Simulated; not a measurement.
# Cd2Tb2F12, PBE: a self-consistent calculation at fixed positions

Program: an electronic-structure code (development build), plane waves with its own PAW datasets. The cell is strained, with displaced atoms. It was generated, and needn't be a real material.

## Input

Lengths are in Å, energies in eV and positions fractional. Keys for the starting density, mixing and convergence are left out.

```yaml
crystal:
  lattice:
    - [5.251881, 0.017627, -0.033906]
    - [0.017627, 5.233237, -0.135547]
    - [-0.05029, -0.201046, 7.825017]
  atoms:
    - { symbol: Cd, position: [0.997324, 5.3e-05, 0.499007] }
    - { symbol: Cd, position: [0.005957, 0.007272, 0.001114] }
    - { symbol: Tb, position: [0.497878, 0.492899, 0.746128] }
    - { symbol: Tb, position: [0.495104, 0.507378, 0.251964] }
    - { symbol: F, position: [0.201059, 0.26805, 0.324283] }
    - { symbol: F, position: [0.738665, 0.205797, 0.824614] }
    - { symbol: F, position: [0.801397, 0.734057, 0.321847] }
    - { symbol: F, position: [0.259787, 0.806422, 0.830002] }
    - { symbol: F, position: [0.802803, 0.72903, 0.677109] }
    - { symbol: F, position: [0.265865, 0.799723, 0.178975] }
    - { symbol: F, position: [0.212076, 0.255967, 0.677981] }
    - { symbol: F, position: [0.74971, 0.202555, 0.179413] }
    - { symbol: F, position: [0.344553, 0.690489, 0.500001] }
    - { symbol: F, position: [0.30902, 0.352699, 0.996473] }
    - { symbol: F, position: [0.647224, 0.297778, 0.494102] }
    - { symbol: F, position: [0.698627, 0.651083, 0.998308] }
kpoints:
  mp_grid: { grid: [4, 4, 3], shift: [0.0, 0.0, 0.5] }
magnetization:
  spin_polarized: false
scf:
  occupations: { method: fermi_dirac }
  lower_state_search: "off"
hamiltonian:
  pseudopotentials: { kind: paw }
  xc: pbe
basis:
  ecutwfc: 420
```

## Result

- Free energy: -46096.6206 eV per cell, -2881.0388 eV per atom (its zero depends on the PAW datasets)
- Energy extrapolated to zero smearing: -46095.7787 eV per cell
- Valence electrons: 162
- k-points at the start of the run: 26
- Spin: not polarised

Electrons near each atom are the smooth valence density's integral over a sphere (radii in Å: Cd 1.40, Tb 1.40, F 0.96). The spheres may overlap, only waves up to 11 Å⁻¹ are summed, and the values aren't ionic charges.

| Atom | Electrons |
|---|---|
| Cd 1 | 18.48 |
| Cd 2 | 18.53 |
| Tb 3 | 17.07 |
| Tb 4 | 17.07 |
| F 5 | 6.68 |
| F 6 | 6.69 |
| F 7 | 6.71 |
| F 8 | 6.70 |
| F 9 | 6.67 |
| F 10 | 6.70 |
| F 11 | 6.72 |
| F 12 | 6.69 |
| F 13 | 6.69 |
| F 14 | 6.68 |
| F 15 | 6.68 |
| F 16 | 6.66 |

Long-wave Fourier components of the smooth valence density, as the integral over the cell of the density times exp(-iG·r), in electrons:

| h k l | d, Å | Re | Im |
|---|---|---|---|
| 0 0 1 | 7.817 | -0.40 | -0.51 |
| 1 0 0 | 5.252 | -2.63 | -1.26 |
| 0 1 0 | 5.228 | -3.33 | -1.04 |
| 0 1 -1 | 4.453 | 0.35 | -0.32 |
| 1 0 -1 | 4.385 | -0.51 | 0.02 |
| 1 0 1 | 4.334 | -0.30 | -1.25 |
| 0 1 1 | 4.246 | 3.11 | -0.26 |
| 0 0 2 | 3.908 | -1.30 | 1.17 |
| 1 1 0 | 3.717 | 60.0 | -0.32 |
| 1 -1 0 | 3.693 | 59.6 | -0.17 |
| 1 1 -1 | 3.417 | 2.65 | -1.65 |
| 1 -1 1 | 3.376 | 0.76 | 0.54 |
| 1 -1 -1 | 3.305 | -4.97 | -0.50 |
| 1 1 1 | 3.299 | 0.62 | -3.27 |

This state isn't known to be the ground state. Spin polarisation was switched off, and a magnetic state may lie much lower.
